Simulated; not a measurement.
# ClLuO4Bi2, PBE: a self-consistent calculation at fixed positions

Program: an electronic-structure code (development build), plane waves with its own PAW datasets. The cell is strained, with displaced atoms. It was generated, and needn't be a real material.

## Input

Lengths are in Å, energies in eV and positions fractional. Keys for the starting density, mixing and convergence are left out.

```yaml
crystal:
  lattice:
    - [4.064243, 0.08755, 0.057616]
    - [0.08755, 3.742885, 0.1147]
    - [0.133461, 0.265688, 8.932234]
  atoms:
    - { symbol: Cl, position: [0.99796, 0.982082, 0.486262] }
    - { symbol: Lu, position: [0.998654, 0.970554, 0.002271] }
    - { symbol: O, position: [0.533871, 0.966767, 0.846909] }
    - { symbol: O, position: [0.019344, 0.549101, 0.861205] }
    - { symbol: O, position: [0.504139, 0.991852, 0.145574] }
    - { symbol: O, position: [0.995614, 0.496777, 0.15732] }
    - { symbol: Bi, position: [0.490738, 0.499128, 0.72241] }
    - { symbol: Bi, position: [0.472205, 0.533532, 0.296302] }
kpoints:
  mp_grid: { grid: [5, 5, 2], shift: [0.0, 0.0, 0.0] }
magnetization:
  spin_polarized: false
scf:
  occupations: { method: fermi_dirac }
  lower_state_search: "off"
hamiltonian:
  pseudopotentials: { kind: paw }
  xc: pbe
basis:
  ecutwfc: 420
```

## Result

- Free energy: -42879.6653 eV per cell, -5359.9582 eV per atom (its zero depends on the PAW datasets)
- Energy extrapolated to zero smearing: -42879.6648 eV per cell
- Valence electrons: 86
- k-points at the start of the run: 26
- Spin: not polarised

Electrons near each atom are the smooth valence density's integral over a sphere (radii in Å: Cl 1.28, Lu 1.40, O 0.95, Bi 1.40). The spheres may overlap, only waves up to 11 Å⁻¹ are summed, and the values aren't ionic charges.

| Atom | Electrons |
|---|---|
| Cl 1 | 6.20 |
| Lu 2 | 23.03 |
| O 3 | 5.69 |
| O 4 | 5.69 |
| O 5 | 5.66 |
| O 6 | 5.65 |
| Bi 7 | 12.71 |
| Bi 8 | 12.65 |

Long-wave Fourier components of the smooth valence density, as its integral over the cell times exp(-iG·r), in electrons:

| h k l | d, Å | Re | Im |
|---|---|---|---|
| 0 0 1 | 8.918 | 24.8 | -0.82 |
| 0 0 2 | 4.459 | 0.35 | 2.70 |
| 1 0 0 | 4.060 | 4.92 | -1.36 |
| 0 1 0 | 3.735 | 4.71 | 8.70 |
| 1 0 1 | 3.733 | 18.0 | -0.46 |
| 1 0 -1 | 3.658 | 20.2 | 2.47 |
| 0 1 1 | 3.521 | 18.4 | 3.61 |
| 0 1 -1 | 3.374 | 18.1 | 4.47 |
| 1 0 2 | 3.043 | 35.5 | 0.45 |
| 0 0 3 | 2.973 | 6.73 | -2.54 |
| 1 0 -2 | 2.962 | 33.7 | 2.31 |
| 0 1 2 | 2.951 | 30.5 | -0.06 |
| 1 1 0 | 2.811 | 17.1 | 5.35 |
| 0 1 -2 | 2.783 | 34.5 | 3.26 |

This state isn't known to be the ground state.
